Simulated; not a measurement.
# F6TaHf, a composed functional: a self-consistent calculation at fixed positions

Program: an electronic-structure code (development build), plane waves with its own PAW datasets. The cell is a known structure type with other elements put in, at an estimated volume. It was generated, and needn't be a real material.

## Input

Lengths are in Å, energies in eV and positions fractional. Keys for the starting density, mixing and convergence are left out.

```yaml
crystal:
  lattice:
    - [0.0, 4.126298, 4.126298]
    - [4.126298, 0.0, 4.126298]
    - [4.126298, 4.126298, 0.0]
  atoms:
    - { symbol: F, position: [0.24491, 0.24491, 0.75509] }
    - { symbol: F, position: [0.75509, 0.75509, 0.24491] }
    - { symbol: F, position: [0.75509, 0.24491, 0.24491] }
    - { symbol: F, position: [0.24491, 0.75509, 0.75509] }
    - { symbol: F, position: [0.24491, 0.75509, 0.24491] }
    - { symbol: F, position: [0.75509, 0.24491, 0.75509] }
    - { symbol: Ta, position: [0.5, 0.5, 0.5] }
    - { symbol: Hf, position: [0.0, 0.0, 0.0] }
kpoints:
  mp_grid: { grid: [4, 4, 4], shift: [0.0, 0.0, 0.0] }
magnetization:
  spin_polarized: false
scf:
  occupations: { method: gaussian, width: 0.1485 }
  lower_state_search: "off"
hamiltonian:
  pseudopotentials: { kind: paw }
  xc:
    exchange: { pbe: { weight: 1.0, kappa: 1.172, mu: 0.1854 } }
    correlation: pbesol
basis:
  ecutwfc: 420
```

## Result

- Free energy: -30448.7865 eV per cell, -3806.0983 eV per atom (its zero depends on the PAW datasets)
- Energy extrapolated to zero smearing: -30448.7488 eV per cell
- Valence electrons: 81
- k-points at the start of the run: 8
- Spin: not polarised

Electrons near each atom are the smooth valence density's integral over a sphere (radii in Å: F 0.96, Ta 1.40, Hf 1.40). The spheres may overlap, only waves up to 11 Å⁻¹ are summed, and the values aren't ionic charges.

| Atom | Electrons |
|---|---|
| F 1 | 6.77 |
| F 2 | 6.77 |
| F 3 | 6.77 |
| F 4 | 6.77 |
| F 5 | 6.77 |
| F 6 | 6.77 |
| Ta 7 | 11.34 |
| Hf 8 | 24.55 |

Long-wave Fourier components of the smooth valence density, as its integral over the cell times exp(-iG·r), in electrons:

| h k l | d, Å | Re | Im |
|---|---|---|---|
| 0 0 1 | 4.765 | 13.2 | 0.00 |
| 0 1 0 | 4.765 | 13.2 | 0.00 |
| 1 0 0 | 4.765 | 13.2 | 0.00 |
| 1 1 1 | 4.765 | 13.2 | 0.00 |
| 0 1 1 | 4.126 | 41.5 | 0.00 |
| 1 0 1 | 4.126 | 41.5 | 0.00 |
| 1 1 0 | 4.126 | 41.5 | 0.00 |
| 1 2 1 | 2.918 | 12.7 | 0.00 |
| 2 1 1 | 2.918 | 12.7 | 0.00 |
| 0 1 -1 | 2.918 | 12.7 | 0.00 |
| 1 0 -1 | 2.918 | 12.7 | 0.00 |
| 1 1 2 | 2.918 | 12.7 | 0.00 |
| 1 -1 0 | 2.918 | 12.7 | 0.00 |
| 0 1 2 | 2.488 | 9.67 | 0.00 |

This state isn't known to be the ground state.
